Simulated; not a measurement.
# I2Cd4As6, a composed functional: a self-consistent calculation at fixed positions

Program: an electronic-structure code (development build), plane waves with its own PAW datasets. The cell matches entry 1001837 of the Crystallography Open Database, at 0.999 times its volume per atom.

## Input

Lengths are in Å, energies in eV and positions fractional. Keys for the starting density, mixing and convergence are left out.

```yaml
crystal:
  lattice:
    - [4.21641622, 4.79519882, 0.0]
    - [4.21641622, -4.79519882, 0.0]
    - [1.46904819, 0.0, -7.81208561]
  atoms:
    - { symbol: I, position: [0.61712, 0.87028, 0.9659] }
    - { symbol: I, position: [0.87028, 0.61712, 0.4659] }
    - { symbol: Cd, position: [0.1451, 0.8549, 0.0] }
    - { symbol: Cd, position: [0.8549, 0.1451, 0.5] }
    - { symbol: Cd, position: [0.6339, 0.3475, 0.9193] }
    - { symbol: Cd, position: [0.3475, 0.6339, 0.4193] }
    - { symbol: As, position: [0.1682, 0.0724, 0.6824] }
    - { symbol: As, position: [0.0724, 0.1682, 0.1824] }
    - { symbol: As, position: [0.0323, 0.4513, 0.961] }
    - { symbol: As, position: [0.4513, 0.0323, 0.461] }
    - { symbol: As, position: [0.4162, 0.3224, 0.2427] }
    - { symbol: As, position: [0.3224, 0.4162, 0.7427] }
kpoints:
  mp_grid: { grid: [3, 3, 3], shift: [0.5, 0.5, 0.5] }
magnetization:
  spin_polarized: false
scf:
  occupations: { method: fermi_dirac, width: 0.0148 }
  lower_state_search: "off"
hamiltonian:
  pseudopotentials: { kind: paw }
  xc: { exchange: rpw86, correlation: pbe }
basis:
  ecutwfc: 420
```

## Result

- Free energy: -77671.3895 eV per cell, -6472.6158 eV per atom (its zero depends on the PAW datasets)
- Energy extrapolated to zero smearing: -77671.3895 eV per cell
- Valence electrons: 204
- k-points at the start of the run: 10
- Spin: not polarised

Electrons near each atom are the smooth valence density's integral over a sphere (radii in Å: I 1.40, Cd 1.40, As 1.40). The spheres may overlap, only waves up to 11 Å⁻¹ are summed, and the values aren't ionic charges.

| Atom | Electrons |
|---|---|
| I 1 | 15.09 |
| I 2 | 15.09 |
| Cd 3 | 18.75 |
| Cd 4 | 18.75 |
| Cd 5 | 18.76 |
| Cd 6 | 18.76 |
| As 7 | 14.15 |
| As 8 | 14.15 |
| As 9 | 14.15 |
| As 10 | 14.15 |
| As 11 | 14.15 |
| As 12 | 14.15 |

Long-wave Fourier components of the smooth valence density, as the integral over the cell of the density times exp(-iG·r), in electrons:

| h k l | d, Å | Re | Im |
|---|---|---|---|
| 0 1 0 | 6.271 | 0.39 | -23.8 |
| 1 0 0 | 6.271 | 0.39 | -23.8 |
| 0 1 1 | 5.263 | -2.05 | -1.02 |
| 1 0 1 | 5.263 | 2.05 | 1.02 |
| 1 -1 0 | 4.795 | 3.14 | 0.00 |
| 0 1 -1 | 4.587 | -8.03 | 2.34 |
| 1 0 -1 | 4.587 | 8.03 | -2.34 |
| 1 1 0 | 4.144 | 14.2 | -0.76 |
| 1 -1 1 | 4.087 | 5.93 | -17.1 |
| 1 -1 -1 | 4.087 | -5.93 | -17.1 |
| 0 0 2 | 3.906 | 51.7 | 27.9 |
| 0 1 2 | 3.545 | -3.13 | 8.15 |
| 1 0 2 | 3.545 | -3.13 | 8.15 |
| 1 1 2 | 3.147 | -8.95 | -4.38 |

This state isn't known to be the ground state.
